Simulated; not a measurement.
# Ru2O6Y2, r2SCAN +U: a self-consistent calculation at fixed positions

Program: an electronic-structure code (development build), plane waves with its own PAW datasets. The cell is a known structure type with other elements put in, at an estimated volume. It was generated, and needn't be a real material.

## Input

Lengths are in Å, energies in eV and positions fractional. Keys for the starting density, mixing and convergence are left out.

```yaml
crystal:
  lattice:
    - [4.03302632, 0.0, 0.0]
    - [0.0, 4.03302632, 0.0]
    - [0.0, 0.0, 8.06605265]
  atoms:
    - { symbol: Ru, position: [0.0, 0.0, 0.0], spin: 5.0 }
    - { symbol: Ru, position: [0.0, 0.0, 0.5], spin: 5.0 }
    - { symbol: O, position: [0.5, 0.0, 0.0] }
    - { symbol: O, position: [0.5, 0.0, 0.5] }
    - { symbol: O, position: [0.0, 0.5, 0.0] }
    - { symbol: O, position: [0.0, 0.5, 0.5] }
    - { symbol: O, position: [0.0, 0.0, 0.25] }
    - { symbol: O, position: [0.0, 0.0, 0.75] }
    - { symbol: "Y", position: [0.5, 0.5, 0.25] }
    - { symbol: "Y", position: [0.5, 0.5, 0.75] }
kpoints:
  mp_grid: { grid: [5, 5, 3], shift: [0.0, 0.0, 0.0] }
magnetization:
  spin_polarized: true
scf:
  occupations: { method: fermi_dirac }
hamiltonian:
  pseudopotentials: { kind: paw }
  xc: r2scan
  hubbard:
    projectors: all-electron-ortho-atomic
    sites: [{ species: Ru, l: d, u_eff: 2.0 }]
basis:
  ecutwfc: 500
```

## Result

- Free energy: -22912.6502 eV per cell, -2291.2650 eV per atom (its zero depends on the PAW datasets)
- Energy extrapolated to zero smearing: -22912.6158 eV per cell
- Valence electrons: 90
- k-points at the start of the run: 38 (the crystal's symmetry wasn't imposed)
- Spin: collinear
- Total spin moment of the cell: about 2.0 μB

Electrons near each atom are the smooth valence density's integral over a sphere (radii in Å: Ru 1.40, O 0.95, Y 1.40). The spheres may overlap, only waves up to 11 Å⁻¹ are summed, and the values aren't ionic charges. The spin moments are the program's own, from other spheres that don't overlap.

| Atom | Electrons | Spin moment, μB |
|---|---|---|
| Ru 1 | 15.61 | 0.67 |
| Ru 2 | 15.65 | 0.57 |
| O 3 | 5.71 | 0.03 |
| O 4 | 5.71 | 0.08 |
| O 5 | 5.71 | 0.03 |
| O 6 | 5.71 | 0.08 |
| O 7 | 5.71 | 0.06 |
| O 8 | 5.71 | 0.06 |
| Y 9 | 8.44 | 0.00 |
| Y 10 | 8.44 | 0.00 |

Long-wave Fourier components of the smooth valence density, as its integral over the cell times exp(-iG·r), in electrons:

| h k l | d, Å | Re | Im |
|---|---|---|---|
| 0 0 2 | 4.033 | 20.5 | 0.00 |
| 0 1 0 | 4.033 | 20.5 | 0.00 |
| 1 0 0 | 4.033 | 20.5 | 0.00 |
| 0 1 1 | 3.607 | -0.06 | 0.00 |
| 0 1 -1 | 3.607 | -0.06 | 0.00 |
| 1 0 1 | 3.607 | -0.06 | 0.00 |
| 1 0 -1 | 3.607 | -0.06 | 0.00 |
| 0 1 2 | 2.852 | 19.1 | 0.00 |
| 0 1 -2 | 2.852 | 19.1 | 0.00 |
| 1 0 2 | 2.852 | 19.1 | 0.00 |
| 1 0 -2 | 2.852 | 19.1 | 0.00 |
| 1 1 0 | 2.852 | 19.2 | 0.00 |
| 1 -1 0 | 2.852 | 19.1 | 0.00 |
| 0 0 3 | 2.689 | 0.13 | 0.00 |

This state isn't known to be the ground state.
